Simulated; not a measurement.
# Cu8Ba2S6, a composed functional: a self-consistent calculation at fixed positions

Program: an electronic-structure code (development build), plane waves with its own PAW datasets. The cell is strained, with displaced atoms. It was generated, and needn't be a real material.

## Input

Lengths are in Å, energies in eV and positions fractional. Keys for the starting density, mixing and convergence are left out.

```yaml
crystal:
  lattice:
    - [3.887895, -0.01754, 0.031521]
    - [1.973907, -6.984266, 0.219549]
    - [-0.080567, 0.304964, -10.409043]
  atoms:
    - { symbol: Cu, position: [0.061308, 0.841572, 0.483838] }
    - { symbol: Cu, position: [0.888159, 0.21686, 0.956518] }
    - { symbol: Cu, position: [0.877744, 0.224197, 0.536012] }
    - { symbol: Cu, position: [0.159947, 0.774279, 0.034784] }
    - { symbol: Ba, position: [0.236806, 0.497167, 0.737159] }
    - { symbol: Ba, position: [0.717555, 0.46613, 0.238543] }
    - { symbol: S, position: [0.011555, 0.880736, 0.231503] }
    - { symbol: S, position: [0.904981, 0.13906, 0.755052] }
    - { symbol: S, position: [0.680426, 0.669845, 0.555377] }
    - { symbol: S, position: [0.299247, 0.289222, 0.037898] }
    - { symbol: S, position: [0.399215, 0.291161, 0.454351] }
    - { symbol: S, position: [0.643737, 0.700926, 0.96101] }
    - { symbol: Cu, position: [0.528574, 0.016534, 0.607399] }
    - { symbol: Cu, position: [0.505937, 0.026549, 0.135565] }
    - { symbol: Cu, position: [0.498924, 0.967912, 0.393147] }
    - { symbol: Cu, position: [0.484753, 0.027612, 0.868473] }
kpoints:
  mp_grid: { grid: [5, 3, 2], shift: [0.5, 0.0, 0.5] }
magnetization:
  spin_polarized: false
scf:
  occupations: { method: fermi_dirac }
  lower_state_search: "off"
hamiltonian:
  pseudopotentials: { kind: paw }
  xc: { exchange: b88, correlation: lyp }
basis:
  ecutwfc: 420
```

## Result

- Free energy: -70456.8091 eV per cell, -4403.5506 eV per atom (its zero depends on the PAW datasets)
- Energy extrapolated to zero smearing: -70456.8052 eV per cell
- Valence electrons: 208
- k-points at the start of the run: 15
- Spin: not polarised

Electrons near each atom are the smooth valence density's integral over a sphere (radii in Å: Cu 1.40, Ba 1.40, S 1.32). The spheres may overlap, only waves up to 11 Å⁻¹ are summed, and the values aren't ionic charges.

| Atom | Electrons |
|---|---|
| Cu 1 | 18.69 |
| Cu 2 | 19.31 |
| Cu 3 | 19.09 |
| Cu 4 | 19.20 |
| Ba 5 | 7.44 |
| Ba 6 | 7.37 |
| S 7 | 5.51 |
| S 8 | 5.61 |
| S 9 | 5.42 |
| S 10 | 5.86 |
| S 11 | 5.74 |
| S 12 | 5.69 |
| Cu 13 | 18.78 |
| Cu 14 | 18.79 |
| Cu 15 | 18.76 |
| Cu 16 | 18.63 |

Long-wave Fourier components of the smooth valence density, as its integral over the cell times exp(-iG·r), in electrons:

| h k l | d, Å | Re | Im |
|---|---|---|---|
| 0 0 1 | 10.395 | -3.77 | 3.40 |
| 0 1 0 | 6.966 | 74.7 | -9.54 |
| 0 1 -1 | 5.950 | -26.5 | -0.87 |
| 0 1 1 | 5.637 | 8.84 | -3.25 |
| 0 0 2 | 5.197 | 60.1 | -5.53 |
| 0 1 -2 | 4.287 | 19.1 | -0.99 |
| 0 1 2 | 4.054 | 22.6 | 4.67 |
| 1 1 0 | 3.752 | -10.2 | 2.90 |
| 1 0 0 | 3.737 | -18.2 | 5.95 |
| 1 1 -1 | 3.564 | 1.74 | -3.02 |
| 1 0 1 | 3.517 | -6.30 | -7.84 |
| 1 0 -1 | 3.515 | 4.32 | -14.9 |
| 1 1 1 | 3.495 | 4.17 | -2.58 |
| 0 2 0 | 3.483 | 6.38 | 0.60 |

This state isn't known to be the ground state.
